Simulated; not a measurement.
# Ti4Sb4Ni4, PBE: a self-consistent calculation at fixed positions

Program: an electronic-structure code (development build), plane waves with its own PAW datasets. The cell is strained, with displaced atoms. It was generated, and needn't be a real material.

## Input

Lengths are in Å, energies in eV and positions fractional. Keys for the starting density, mixing and convergence are left out.

```yaml
crystal:
  lattice:
    - [-2.989493, 5.951429, 2.941842]
    - [2.986685, -3.044748, 6.018943]
    - [2.987359, 2.988802, -0.02831]
  atoms:
    - { symbol: Ti, position: [0.118495, 0.178333, 0.462787] }
    - { symbol: Ti, position: [0.11434, 0.697949, 0.974245] }
    - { symbol: Ti, position: [0.634351, 0.931154, 0.16248] }
    - { symbol: Ti, position: [0.6422, 0.420346, 0.71016] }
    - { symbol: Sb, position: [0.233318, 0.35828, 0.841928] }
    - { symbol: Sb, position: [0.229692, 0.867192, 0.400981] }
    - { symbol: Sb, position: [0.75242, 0.104486, 0.658318] }
    - { symbol: Sb, position: [0.724068, 0.624226, 0.127866] }
    - { symbol: Ni, position: [0.014594, 0.000924, 0.957121] }
    - { symbol: Ni, position: [0.024479, 0.513126, 0.520101] }
    - { symbol: Ni, position: [0.517678, 0.722347, 0.703236] }
    - { symbol: Ni, position: [0.52619, 0.228441, 0.256413] }
kpoints:
  mp_grid: { grid: [3, 3, 5], shift: [0.5, 0.5, 0.5] }
magnetization:
  spin_polarized: false
scf:
  occupations: { method: fermi_dirac }
  lower_state_search: "off"
hamiltonian:
  pseudopotentials: { kind: paw }
  xc: pbe
basis:
  ecutwfc: 420
```

## Result

- Free energy: -59293.4616 eV per cell, -4941.1218 eV per atom (its zero depends on the PAW datasets)
- Energy extrapolated to zero smearing: -59293.3474 eV per cell
- Valence electrons: 180
- k-points at the start of the run: 23
- Spin: not polarised

Electrons near each atom are the smooth valence density's integral over a sphere (radii in Å: Ti 1.40, Sb 1.40, Ni 1.38). The spheres may overlap, only waves up to 11 Å⁻¹ are summed, and the values aren't ionic charges.

| Atom | Electrons |
|---|---|
| Ti 1 | 11.48 |
| Ti 2 | 11.28 |
| Ti 3 | 11.42 |
| Ti 4 | 11.23 |
| Sb 5 | 13.42 |
| Sb 6 | 13.48 |
| Sb 7 | 13.54 |
| Sb 8 | 13.51 |
| Ni 9 | 17.80 |
| Ni 10 | 17.63 |
| Ni 11 | 17.59 |
| Ni 12 | 17.59 |

Long-wave Fourier components of the smooth valence density, as its integral over the cell times exp(-iG·r), in electrons:

| h k l | d, Å | Re | Im |
|---|---|---|---|
| 0 1 0 | 7.258 | 2.66 | 1.82 |
| 1 0 0 | 6.867 | 3.32 | 2.56 |
| 1 -1 0 | 5.502 | 2.62 | 0.23 |
| 1 1 0 | 4.596 | 3.02 | 1.32 |
| 0 0 1 | 4.047 | -4.18 | 9.87 |
| 1 0 1 | 4.030 | 2.79 | 13.9 |
| 0 2 0 | 3.629 | -1.12 | -9.77 |
| 1 -1 1 | 3.623 | -3.23 | 4.69 |
| 0 1 1 | 3.598 | 7.21 | -3.55 |
| 0 1 -1 | 3.475 | 14.1 | 24.7 |
| 1 -2 0 | 3.475 | 18.6 | 20.1 |
| 2 0 0 | 3.433 | 16.4 | -54.1 |
| 1 1 1 | 3.432 | 19.7 | 28.5 |
| 2 -1 0 | 3.342 | -2.40 | 0.29 |

This state isn't known to be the ground state.
